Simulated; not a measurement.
# GeFe3, r2SCAN: a self-consistent calculation at fixed positions

Program: an electronic-structure code (development build), plane waves with its own PAW datasets. The cell is a known structure type with other elements put in, at an estimated volume. It was generated, and needn't be a real material.

## Input

Lengths are in Å, energies in eV and positions fractional. Keys for the starting density, mixing and convergence are left out.

```yaml
crystal:
  lattice:
    - [3.97431669, 0.0, 0.0]
    - [0.0, 3.97431669, 0.0]
    - [0.0, 0.0, 3.97431669]
  atoms:
    - { symbol: Ge, position: [0.0, 0.0, 0.0] }
    - { symbol: Fe, position: [0.0, 0.5, 0.5] }
    - { symbol: Fe, position: [0.5, 0.0, 0.5] }
    - { symbol: Fe, position: [0.5, 0.5, 0.0] }
kpoints:
  mp_grid: { grid: [5, 5, 5], shift: [0.5, 0.5, 0.5] }
magnetization:
  spin_polarized: false
scf:
  occupations: { method: cold, width: 0.093 }
  lower_state_search: "off"
hamiltonian:
  pseudopotentials: { kind: paw }
  xc: r2scan
basis:
  ecutwfc: 500
```

## Result

- Free energy: -17754.4596 eV per cell, -4438.6149 eV per atom (its zero depends on the PAW datasets)
- Energy extrapolated to zero smearing: -17754.4573 eV per cell
- Valence electrons: 62
- k-points at the start of the run: 10
- Spin: not polarised

Electrons near each atom are the smooth valence density's integral over a sphere (radii in Å: Ge 1.40, Fe 1.40). The spheres may overlap, only waves up to 11 Å⁻¹ are summed, and the values aren't ionic charges.

| Atom | Electrons |
|---|---|
| Ge 1 | 12.75 |
| Fe 2 | 15.30 |
| Fe 3 | 15.30 |
| Fe 4 | 15.30 |

Long-wave Fourier components of the smooth valence density, as its integral over the cell times exp(-iG·r), in electrons:

| h k l | d, Å | Re | Im |
|---|---|---|---|
| 0 0 1 | 3.974 | -2.03 | 0.00 |
| 0 1 0 | 3.974 | -2.03 | 0.00 |
| 1 0 0 | 3.974 | -2.03 | 0.00 |
| 0 1 1 | 2.810 | -1.68 | 0.00 |
| 0 1 -1 | 2.810 | -1.68 | 0.00 |
| 1 0 1 | 2.810 | -1.68 | 0.00 |
| 1 0 -1 | 2.810 | -1.68 | 0.00 |
| 1 1 0 | 2.810 | -1.68 | 0.00 |
| 1 -1 0 | 2.810 | -1.68 | 0.00 |
| 1 1 1 | 2.295 | 36.4 | 0.00 |
| 1 1 -1 | 2.295 | 36.4 | 0.00 |
| 1 -1 1 | 2.295 | 36.4 | 0.00 |
| 1 -1 -1 | 2.295 | 36.4 | 0.00 |
| 0 0 2 | 1.987 | 32.2 | 0.00 |

This state isn't known to be the ground state.
